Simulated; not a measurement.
# YLiSe2, a composed functional: a self-consistent calculation at fixed positions

Program: an electronic-structure code (development build), plane waves with its own PAW datasets. The cell is a known structure type with other elements put in, then strained and with its atoms displaced. It was generated, and needn't be a real material.

## Input

Lengths are in Å, energies in eV and positions fractional. Keys for the starting density, mixing and convergence are left out.

```yaml
crystal:
  lattice:
    - [3.772116, 0.02789, 0.027261]
    - [-1.861904, 3.252473, -0.03218]
    - [0.033345, -2.21646, 6.829541]
  atoms:
    - { symbol: "Y", position: [0.511907, 0.058494, 0.522869] }
    - { symbol: Li, position: [0.96734, 0.999832, 0.003818] }
    - { symbol: Se, position: [0.351777, 0.558504, 0.713408] }
    - { symbol: Se, position: [0.777914, 0.548939, 0.260762] }
kpoints:
  mp_grid: { grid: [6, 6, 3], shift: [0.0, 0.5, 0.5] }
magnetization:
  spin_polarized: false
scf:
  occupations: { method: fermi_dirac, width: 0.0153 }
  lower_state_search: "off"
hamiltonian:
  pseudopotentials: { kind: paw }
  xc:
    exchange: { pbe: { weight: 1.0, kappa: 1.155, mu: 0.158 } }
    correlation: pbesol
basis:
  ecutwfc: 420
```

## Result

- Free energy: -14919.1297 eV per cell, -3729.7824 eV per atom (its zero depends on the PAW datasets)
- Energy extrapolated to zero smearing: -14919.1297 eV per cell
- Valence electrons: 46
- k-points at the start of the run: 54
- Spin: not polarised

Electrons near each atom are the smooth valence density's integral over a sphere (radii in Å: Y 1.40, Li 1.40, Se 1.40). The spheres may overlap, only waves up to 11 Å⁻¹ are summed, and the values aren't ionic charges.

| Atom | Electrons |
|---|---|
| Y 1 | 9.28 |
| Li 2 | 2.50 |
| Se 3 | 15.52 |
| Se 4 | 15.19 |

Long-wave Fourier components of the smooth valence density, as its integral over the cell times exp(-iG·r), in electrons:

| h k l | d, Å | Re | Im |
|---|---|---|---|
| 0 0 1 | 6.816 | -10.9 | 0.81 |
| 0 0 2 | 3.408 | -14.6 | -5.50 |
| 1 0 0 | 3.249 | -8.82 | 2.89 |
| 0 1 -1 | 3.231 | 0.05 | -0.32 |
| 1 -1 0 | 3.196 | 1.01 | -1.56 |
| 1 0 -1 | 3.123 | -11.1 | 10.7 |
| 1 -1 1 | 3.110 | -15.2 | 0.92 |
| 0 1 0 | 3.101 | -14.2 | 5.46 |
| 1 0 1 | 2.774 | 26.1 | -7.41 |
| 0 1 -2 | 2.767 | 23.7 | -9.70 |
| 1 -1 -1 | 2.717 | 24.8 | -0.56 |
| 1 -1 2 | 2.565 | -0.78 | 0.37 |
| 1 0 -2 | 2.554 | 5.73 | -5.79 |
| 0 1 1 | 2.538 | 0.21 | 1.43 |

This state isn't known to be the ground state.
